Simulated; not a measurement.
# Mo2B2Al2, PBE: a self-consistent calculation at fixed positions

Program: an electronic-structure code (development build), plane waves with its own PAW datasets. The cell is a crystal's, with a point defect. It was generated, and needn't be a real material.

## Input

Lengths are in Å, energies in eV and positions fractional. Keys for the starting density, mixing and convergence are left out.

```yaml
crystal:
  lattice:
    - [3.090941, 0.060483, 0.01803]
    - [1.413799, -6.533879, 0.075316]
    - [-0.017413, 0.029412, -3.194782]
  atoms:
    - { symbol: Mo, position: [0.094747, 0.814424, 0.750622] }
    - { symbol: B, position: [0.915549, 0.167158, 0.244956] }
    - { symbol: Al, position: [0.294057, 0.389744, 0.75339] }
    - { symbol: Al, position: [0.696356, 0.603855, 0.24232] }
    - { symbol: B, position: [0.471867, 0.071896, 0.750415] }
    - { symbol: Mo, position: [0.527411, 0.933535, 0.257227] }
kpoints:
  mp_grid: { grid: [6, 3, 6], shift: [0.0, 0.0, 0.0] }
magnetization:
  spin_polarized: false
scf:
  occupations: { method: fermi_dirac }
  lower_state_search: "off"
hamiltonian:
  pseudopotentials: { kind: paw }
  xc: pbe
basis:
  ecutwfc: 420
```

## Result

- Free energy: -11288.7173 eV per cell, -1881.4529 eV per atom (its zero depends on the PAW datasets)
- Energy extrapolated to zero smearing: -11288.6769 eV per cell
- Valence electrons: 40
- k-points at the start of the run: 56
- Spin: not polarised

Electrons near each atom are the smooth valence density's integral over a sphere (radii in Å: Mo 1.40, B 1.15, Al 1.40). The spheres may overlap, only waves up to 11 Å⁻¹ are summed, and the values aren't ionic charges.

| Atom | Electrons |
|---|---|
| Mo 1 | 13.89 |
| B 2 | 2.74 |
| Al 3 | 2.43 |
| Al 4 | 3.07 |
| B 5 | 3.96 |
| Mo 6 | 14.89 |

Long-wave Fourier components of the smooth valence density, as the integral over the cell of the density times exp(-iG·r), in electrons:

| h k l | d, Å | Re | Im |
|---|---|---|---|
| 0 1 0 | 6.559 | 16.2 | 12.8 |
| 0 2 0 | 3.280 | 0.41 | 9.86 |
| 0 0 1 | 3.194 | -0.26 | -0.02 |
| 1 0 0 | 3.034 | -1.98 | -2.63 |
| 1 1 0 | 2.980 | -1.73 | 1.98 |
| 0 1 -1 | 2.894 | 3.45 | 3.24 |
| 0 1 1 | 2.850 | -4.05 | -3.46 |
| 1 -1 0 | 2.572 | -7.35 | -2.37 |
| 1 2 0 | 2.477 | -6.56 | 2.03 |
| 0 2 -1 | 2.311 | -0.29 | 6.47 |
| 0 2 1 | 2.266 | -0.06 | -6.66 |
| 1 0 -1 | 2.208 | -3.96 | -8.20 |
| 1 1 -1 | 2.197 | 4.77 | -8.04 |
| 1 0 1 | 2.192 | 4.43 | 8.02 |

This state isn't known to be the ground state.
